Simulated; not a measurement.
# LaGa3, r2SCAN0: a self-consistent calculation at fixed positions

Program: an electronic-structure code (development build), plane waves with its own PAW datasets. The cell is a known structure type with other elements put in, then strained and with its atoms displaced. It was generated, and needn't be a real material.

## Input

Lengths are in Å, energies in eV and positions fractional. Keys for the starting density, mixing and convergence are left out.

```yaml
crystal:
  lattice:
    - [4.317168, 7.5e-05, 0.001481]
    - [7.5e-05, 4.315185, -0.00208]
    - [0.001481, -0.00208, 4.322105]
  atoms:
    - { symbol: La, position: [0.996129, 0.009206, 0.016168] }
    - { symbol: Ga, position: [0.006747, 0.476159, 0.499785] }
    - { symbol: Ga, position: [0.511276, 0.013994, 0.490917] }
    - { symbol: Ga, position: [0.504819, 0.502439, 0.021248] }
kpoints:
  mp_grid: { grid: [3, 3, 3], shift: [0, 0, 0] }
magnetization:
  spin_polarized: false
scf:
  occupations: { method: fermi_dirac }
hamiltonian:
  pseudopotentials: { kind: paw }
  xc: r2scan0
basis:
  ecutwfc: 500
```

## Result

The hybrid ran on the mesh above. Its free energy and density were then corrected to a 4×4×4 mesh, by adding the change that an r2SCAN run showed between the two meshes.

- Free energy: -17633.5590 eV per cell, -4408.3898 eV per atom (its zero depends on the PAW datasets)
- Valence electrons: 50
- k-points at the start of the run: 14
- Spin: not polarised

Electrons near each atom are the smooth valence density's integral over a sphere (radii in Å: La 1.40, Ga 1.40). The spheres may overlap, only waves up to 11 Å⁻¹ are summed, and the values aren't ionic charges.

| Atom | Electrons |
|---|---|
| La 1 | 8.38 |
| Ga 2 | 11.99 |
| Ga 3 | 12.02 |
| Ga 4 | 12.00 |

Long-wave Fourier components of the smooth valence density, as its integral over the cell times exp(-iG·r), in electrons:

| h k l | d, Å | Re | Im |
|---|---|---|---|
| 0 0 1 | 4.322 | -4.27 | -2.71 |
| 1 0 0 | 4.317 | -4.16 | 0.79 |
| 0 1 0 | 4.315 | -4.09 | -2.75 |
| 1 0 1 | 3.055 | -5.00 | 1.43 |
| 0 1 -1 | 3.055 | -5.11 | 1.79 |
| 1 0 -1 | 3.053 | -5.18 | -1.20 |
| 0 1 1 | 3.052 | -5.22 | 2.37 |
| 1 1 0 | 3.052 | -4.99 | -0.10 |
| 1 -1 0 | 3.052 | -4.99 | 1.81 |
| 1 -1 1 | 2.494 | 26.7 | -2.20 |
| 1 1 -1 | 2.493 | 26.7 | 0.01 |
| 1 1 1 | 2.493 | 26.7 | -1.73 |
| 1 -1 -1 | 2.492 | 26.7 | -0.47 |
| 0 0 2 | 2.161 | 23.5 | -1.46 |

This state isn't known to be the ground state.
